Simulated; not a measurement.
# Rh3BTb, PBE0: a self-consistent calculation at fixed positions

Program: an electronic-structure code (development build), plane waves with its own PAW datasets. The cell is strained, with displaced atoms. It was generated, and needn't be a real material.

## Input

Lengths are in Å, energies in eV and positions fractional. Keys for the starting density, mixing and convergence are left out.

```yaml
crystal:
  lattice:
    - [4.218942, -0.001955, 0.000985]
    - [-0.001955, 4.220736, -0.000392]
    - [0.000985, -0.000392, 4.214947]
  atoms:
    - { symbol: Rh, position: [0.009636, 0.496576, 0.49005], spin: 1.0 }
    - { symbol: Rh, position: [0.491064, 0.010297, 0.496469], spin: -1.0 }
    - { symbol: Rh, position: [0.497454, 0.495811, 0.999948], spin: 1.0 }
    - { symbol: B, position: [0.499812, 0.499281, 0.493833], spin: 0.0 }
    - { symbol: Tb, position: [0.009067, 0.99812, 0.995101], spin: -6.0 }
kpoints:
  mp_grid: { grid: [4, 4, 4], shift: [0, 0, 0] }
magnetization:
  spin_polarized: true
scf:
  occupations: { method: fermi_dirac, width: 0.053 }
hamiltonian:
  pseudopotentials: { kind: paw }
  xc: pbe0
basis:
  ecutwfc: 420
```

## Result

- Free energy: -29317.0322 eV per cell, -5863.4064 eV per atom (its zero depends on the PAW datasets)
- Energy extrapolated to zero smearing: -29317.0315 eV per cell
- Valence electrons: 73
- k-points at the start of the run: 36
- Spin: collinear
- Total spin moment of the cell: about -5.2 μB

Electrons near each atom are the smooth valence density's integral over a sphere (radii in Å: Rh 1.40, B 1.15, Tb 1.40). The spheres may overlap, only waves up to 11 Å⁻¹ are summed, and the values aren't ionic charges. The spin moments are the program's own, from other spheres that don't overlap.

| Atom | Electrons | Spin moment, μB |
|---|---|---|
| Rh 1 | 16.47 | 0.37 |
| Rh 2 | 16.48 | 0.35 |
| Rh 3 | 16.47 | 0.38 |
| B 4 | 3.33 | -0.06 |
| Tb 5 | 16.74 | -6.08 |

Long-wave Fourier components of the smooth valence density, as its integral over the cell times exp(-iG·r), in electrons:

| h k l | d, Å | Re | Im |
|---|---|---|---|
| 0 1 0 | 4.221 | -1.11 | -1.35 |
| 1 0 0 | 4.219 | -1.11 | -2.60 |
| 0 0 1 | 4.215 | -1.06 | -0.77 |
| 1 -1 0 | 2.985 | 2.09 | -1.32 |
| 0 1 -1 | 2.983 | 2.03 | -0.05 |
| 1 0 1 | 2.982 | 1.97 | 0.40 |
| 1 1 0 | 2.982 | 1.99 | 0.47 |
| 0 1 1 | 2.982 | 1.97 | 1.62 |
| 1 0 -1 | 2.981 | 2.04 | 0.46 |
| 1 -1 1 | 2.437 | 34.6 | 0.59 |
| 1 -1 -1 | 2.436 | 34.5 | -1.38 |
| 1 1 1 | 2.435 | 34.7 | 0.49 |
| 1 1 -1 | 2.434 | 34.6 | -1.49 |
| 0 2 0 | 2.110 | 30.2 | -0.06 |

This state isn't known to be the ground state. A hybrid can settle in a wrong state on a partly filled d or f shell, so these values are doubtful.
